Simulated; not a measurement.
# HoClO4Bi2, PBE +U: a self-consistent calculation at fixed positions

Program: an electronic-structure code (development build), plane waves with its own PAW datasets. The cell matches entry 1526501 of the Crystallography Open Database, at 0.980 times its volume per atom.

## Input

Lengths are in Å, energies in eV and positions fractional. Keys for the starting density, mixing and convergence are left out.

```yaml
crystal:
  lattice:
    - [3.82388813, 0.0, 0.0]
    - [0.0, 3.82388813, 0.0]
    - [0.0, 0.0, 8.82634402]
  atoms:
    - { symbol: Ho, position: [0.0, 0.0, 0.0] }
    - { symbol: Cl, position: [0.0, 0.0, 0.5] }
    - { symbol: O, position: [0.5, 0.0, 0.847] }
    - { symbol: O, position: [0.0, 0.5, 0.847] }
    - { symbol: O, position: [0.5, 0.0, 0.153] }
    - { symbol: O, position: [0.0, 0.5, 0.153] }
    - { symbol: Bi, position: [0.5, 0.5, 0.7191] }
    - { symbol: Bi, position: [0.5, 0.5, 0.2809] }
kpoints:
  mp_grid: { grid: [5, 5, 2], shift: [0.5, 0.5, 0.5] }
magnetization:
  spin_polarized: true
scf:
  occupations: { method: fermi_dirac }
hamiltonian:
  pseudopotentials: { kind: paw }
  xc: pbe
  hubbard:
    projectors: all-electron-ortho-atomic
    sites: [{ species: Ho, l: f, u_eff: 6.64 }]
basis:
  ecutwfc: 420
```

## Result

- Free energy: -39466.9275 eV per cell, -4933.3659 eV per atom (its zero depends on the PAW datasets)
- Energy extrapolated to zero smearing: -39466.9275 eV per cell
- Valence electrons: 82
- k-points at the start of the run: 25 (the crystal's symmetry wasn't imposed)
- Spin: collinear
- Total spin moment of the cell: about 4.0 μB

Electrons near each atom are the smooth valence density's integral over a sphere (radii in Å: Ho 1.40, Cl 1.28, O 0.95, Bi 1.40). The spheres may overlap, only waves up to 11 Å⁻¹ are summed, and the values aren't ionic charges. The spin moments are the program's own, from other spheres that don't overlap.

| Atom | Electrons | Spin moment, μB |
|---|---|---|
| Ho 1 | 18.92 | 3.95 |
| Cl 2 | 6.20 | 0.00 |
| O 3 | 5.72 | 0.00 |
| O 4 | 5.72 | 0.00 |
| O 5 | 5.72 | 0.00 |
| O 6 | 5.72 | 0.00 |
| Bi 7 | 12.77 | 0.00 |
| Bi 8 | 12.77 | 0.00 |

Eigenvalues of the Hubbard occupation matrices (spin up; spin down):

- Ho 1 4f: 1.00 1.00 1.00 1.00 1.00 1.00 1.00; 0.01 0.01 0.01 0.03 1.00 1.00 1.00

Long-wave Fourier components of the smooth valence density, as its integral over the cell times exp(-iG·r), in electrons:

| h k l | d, Å | Re | Im |
|---|---|---|---|
| 0 0 1 | 8.826 | 21.2 | 0.00 |
| 0 0 2 | 4.413 | -5.38 | 0.00 |
| 0 1 0 | 3.824 | 0.85 | 0.00 |
| 1 0 0 | 3.824 | 0.85 | 0.00 |
| 0 1 1 | 3.509 | 14.2 | 0.00 |
| 0 1 -1 | 3.509 | 14.2 | 0.00 |
| 1 0 1 | 3.509 | 14.2 | 0.00 |
| 1 0 -1 | 3.509 | 14.2 | 0.00 |
| 0 0 3 | 2.942 | 1.01 | 0.00 |
| 0 1 2 | 2.890 | 30.4 | 0.00 |
| 0 1 -2 | 2.890 | 30.4 | 0.00 |
| 1 0 2 | 2.890 | 30.4 | 0.00 |
| 1 0 -2 | 2.890 | 30.4 | 0.00 |
| 1 1 0 | 2.704 | 12.5 | 0.00 |

This state isn't known to be the ground state. An open f shell has many self-consistent states, and a run often ends in a higher one.
